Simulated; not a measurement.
# V2Cl2O2H2, r2SCAN +U: a self-consistent calculation at fixed positions

Program: an electronic-structure code (development build), plane waves with its own PAW datasets. The cell is a known structure type with other elements put in, at an estimated volume. It was generated, and needn't be a real material.

## Input

Lengths are in Å, energies in eV and positions fractional. Keys for the starting density, mixing and convergence are left out.

```yaml
crystal:
  lattice:
    - [1.7008573, 2.94596809, 0.0]
    - [-1.7008573, 2.94596809, 0.0]
    - [0.0, 0.0, 9.54524597]
  atoms:
    - { symbol: V, position: [0.3333, 0.3334, 0.0] }
    - { symbol: V, position: [0.6666, 0.6667, 0.5] }
    - { symbol: Cl, position: [0.3333, 0.3334, 0.337] }
    - { symbol: Cl, position: [0.6666, 0.6667, 0.837] }
    - { symbol: O, position: [0.0, 0.0, 0.1] }
    - { symbol: O, position: [0.0, 0.0, 0.6] }
    - { symbol: H, position: [0.0, 0.0, 0.0] }
    - { symbol: H, position: [0.0, 0.0, 0.5] }
kpoints:
  mp_grid: { grid: [6, 6, 2], shift: [0.0, 0.0, 0.5] }
magnetization:
  spin_polarized: true
scf:
  occupations: { method: fermi_dirac }
hamiltonian:
  pseudopotentials: { kind: paw }
  xc: r2scan
  hubbard:
    projectors: all-electron-ortho-atomic
    sites: [{ species: V, l: d, u_eff: 4.49 }]
basis:
  ecutwfc: 500
```

## Result

- Free energy: -9171.3983 eV per cell, -1146.4248 eV per atom (its zero depends on the PAW datasets)
- Energy extrapolated to zero smearing: -9171.3983 eV per cell
- Valence electrons: 54
- k-points at the start of the run: 21
- Spin: collinear
- Total spin moment of the cell: about 6.0 μB

Electrons near each atom are the smooth valence density's integral over a sphere (radii in Å: V 1.40, Cl 1.28, O 0.95, H 0.66). The spheres may overlap, only waves up to 11 Å⁻¹ are summed, and the values aren't ionic charges. The spin moments are the program's own, from other spheres that don't overlap.

| Atom | Electrons | Spin moment, μB |
|---|---|---|
| V 1 | 12.12 | 2.15 |
| V 2 | 12.12 | 2.15 |
| Cl 3 | 6.35 | 0.01 |
| Cl 4 | 6.35 | 0.01 |
| O 5 | 5.91 | 0.02 |
| O 6 | 5.91 | 0.02 |
| H 7 | 1.19 | 0.00 |
| H 8 | 1.19 | 0.00 |

Long-wave Fourier components of the smooth valence density, as its integral over the cell times exp(-iG·r), in electrons:

| h k l | d, Å | Re | Im |
|---|---|---|---|
| 0 0 2 | 4.773 | 20.9 | -0.84 |
| 0 1 0 | 2.946 | -1.70 | 0.00 |
| 1 0 0 | 2.946 | -1.70 | 0.00 |
| 1 1 0 | 2.946 | -1.69 | 0.00 |
| 1 0 1 | 2.815 | -4.68 | -10.9 |
| 1 0 -1 | 2.815 | 4.68 | -10.9 |
| 0 1 1 | 2.815 | -4.68 | -10.9 |
| 0 1 -1 | 2.815 | 4.68 | -10.9 |
| 1 1 1 | 2.815 | 4.68 | 10.9 |
| 1 1 -1 | 2.815 | -4.68 | 10.9 |
| 1 0 2 | 2.507 | -2.75 | -9.84 |
| 1 0 -2 | 2.507 | -2.75 | 9.84 |
| 0 1 2 | 2.507 | -2.75 | -9.84 |
| 0 1 -2 | 2.507 | -2.75 | 9.84 |

This state isn't known to be the ground state.
